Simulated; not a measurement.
# Cs2Ag6Se4, a composed functional: a self-consistent calculation at fixed positions

Program: an electronic-structure code (development build), plane waves with its own PAW datasets. The cell is a known structure type with other elements put in, at an estimated volume, with no exact symmetry. It was generated, and needn't be a real material.

## Input

Lengths are in Å, energies in eV and positions fractional. Keys for the starting density, mixing and convergence are left out.

```yaml
crystal:
  lattice:
    - [0.06605495, 4.45018018, 0.08851745]
    - [8.57041573, -2.10058025, -0.12669794]
    - [3.67721726, -0.11536523, -8.26503841]
  atoms:
    - { symbol: Cs, position: [0.13729, 0.276757, 0.954716] }
    - { symbol: Cs, position: [0.871387, 0.723246, 0.055951] }
    - { symbol: Ag, position: [0.581631, 0.185852, 0.36616] }
    - { symbol: Ag, position: [0.437804, 0.825289, 0.635301] }
    - { symbol: Se, position: [0.541659, 0.047553, 0.760847] }
    - { symbol: Se, position: [0.485962, 0.951032, 0.246574] }
    - { symbol: Ag, position: [0.049064, 0.122931, 0.586366] }
    - { symbol: Ag, position: [0.961831, 0.884559, 0.402527] }
    - { symbol: Se, position: [0.230717, 0.395846, 0.301129] }
    - { symbol: Se, position: [0.814676, 0.609371, 0.672481] }
    - { symbol: Ag, position: [0.700724, 0.390784, 0.551974] }
    - { symbol: Ag, position: [0.309586, 0.628493, 0.438406] }
kpoints:
  mp_grid: { grid: [4, 3, 3], shift: [0.0, 0.5, 0.0] }
magnetization:
  spin_polarized: false
scf:
  occupations: { method: fermi_dirac }
  lower_state_search: "off"
hamiltonian:
  pseudopotentials: { kind: paw }
  xc: { exchange: { pbe: 0.65, slater: 0.35 }, correlation: pbe }
basis:
  ecutwfc: 420
```

## Result

- Free energy: -78041.9436 eV per cell, -6503.4953 eV per atom (its zero depends on the PAW datasets)
- Energy extrapolated to zero smearing: -78041.9371 eV per cell
- Valence electrons: 196
- k-points at the start of the run: 19
- Spin: not polarised

Electrons near each atom are the smooth valence density's integral over a sphere (radii in Å: Cs 1.40, Ag 1.40, Se 1.40). The spheres may overlap, only waves up to 11 Å⁻¹ are summed, and the values aren't ionic charges.

| Atom | Electrons |
|---|---|
| Cs 1 | 6.69 |
| Cs 2 | 6.68 |
| Ag 3 | 18.06 |
| Ag 4 | 18.01 |
| Se 5 | 15.00 |
| Se 6 | 15.08 |
| Ag 7 | 18.08 |
| Ag 8 | 18.15 |
| Se 9 | 14.97 |
| Se 10 | 15.00 |
| Ag 11 | 18.04 |
| Ag 12 | 18.04 |

Long-wave Fourier components of the smooth valence density, as the integral over the cell of the density times exp(-iG·r), in electrons:

| h k l | d, Å | Re | Im |
|---|---|---|---|
| 0 0 1 | 8.224 | -83.3 | -3.45 |
| 0 1 0 | 7.822 | 17.7 | 0.95 |
| 0 1 1 | 7.413 | -5.18 | -0.52 |
| 0 1 -1 | 4.764 | 7.26 | -2.59 |
| 0 1 2 | 4.489 | -8.65 | 3.00 |
| 1 0 0 | 4.326 | -20.5 | 2.09 |
| 0 2 1 | 4.291 | 24.2 | 2.51 |
| 1 -1 0 | 4.229 | -17.9 | 0.90 |
| 0 0 2 | 4.112 | -4.28 | 0.00 |
| 1 -1 -1 | 4.016 | -5.38 | 5.67 |
| 1 0 1 | 3.954 | -15.2 | -0.18 |
| 0 2 0 | 3.911 | 3.51 | 0.95 |
| 1 0 -1 | 3.715 | 24.2 | -4.20 |
| 0 2 2 | 3.707 | -28.7 | -5.28 |

This state isn't known to be the ground state.
